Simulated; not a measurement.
# Bi2V2Ba, r2SCAN: a self-consistent calculation at fixed positions

Program: an electronic-structure code (development build), plane waves with its own PAW datasets. The cell is a known structure type with other elements put in, at an estimated volume. It was generated, and needn't be a real material.

## Input

Lengths are in Å, energies in eV and positions fractional. Keys for the starting density, mixing and convergence are left out.

```yaml
crystal:
  lattice:
    - [2.402304, 4.160909, 0.0]
    - [-2.402304, 4.160909, 0.0]
    - [0.0, 0.0, 8.126312]
  atoms:
    - { symbol: Bi, position: [0.3333, 0.3334, 0.2641] }
    - { symbol: Bi, position: [0.6667, 0.6666, 0.7359] }
    - { symbol: V, position: [0.3333, 0.3334, 0.6274] }
    - { symbol: V, position: [0.6667, 0.6666, 0.3726] }
    - { symbol: Ba, position: [0.0, 0.0, 0.0] }
kpoints:
  mp_grid: { grid: [4, 4, 3], shift: [0.0, 0.0, 0.0] }
magnetization:
  spin_polarized: false
scf:
  occupations: { method: fermi_dirac }
  lower_state_search: "off"
hamiltonian:
  pseudopotentials: { kind: paw }
  xc: r2scan
basis:
  ecutwfc: 500
```

## Result

- Free energy: -36619.2685 eV per cell, -7323.8537 eV per atom (its zero depends on the PAW datasets)
- Energy extrapolated to zero smearing: -36619.1471 eV per cell
- Valence electrons: 66
- k-points at the start of the run: 17
- Spin: not polarised

Electrons near each atom are the smooth valence density's integral over a sphere (radii in Å: Bi 1.40, V 1.40, Ba 1.40). The spheres may overlap, only waves up to 11 Å⁻¹ are summed, and the values aren't ionic charges.

| Atom | Electrons |
|---|---|
| Bi 1 | 13.02 |
| Bi 2 | 13.02 |
| V 3 | 11.66 |
| V 4 | 11.66 |
| Ba 5 | 7.37 |

Long-wave Fourier components of the smooth valence density, as its integral over the cell times exp(-iG·r), in electrons:

| h k l | d, Å | Re | Im |
|---|---|---|---|
| 0 0 1 | 8.126 | -10.9 | 0.00 |
| 0 1 0 | 4.161 | -15.2 | 0.00 |
| 1 0 0 | 4.161 | -15.1 | 0.00 |
| 1 1 0 | 4.161 | -15.1 | 0.00 |
| 0 0 2 | 4.063 | -15.7 | 0.00 |
| 0 1 1 | 3.704 | 7.13 | 0.00 |
| 0 1 -1 | 3.704 | 17.1 | 0.00 |
| 1 0 1 | 3.704 | 7.12 | 0.00 |
| 1 0 -1 | 3.704 | 17.1 | 0.00 |
| 1 1 1 | 3.704 | 17.1 | 0.00 |
| 1 1 -1 | 3.704 | 7.12 | 0.00 |
| 0 1 2 | 2.907 | -0.64 | 0.00 |
| 0 1 -2 | 2.907 | 22.6 | 0.00 |
| 1 0 2 | 2.907 | -0.65 | 0.00 |

This state isn't known to be the ground state.
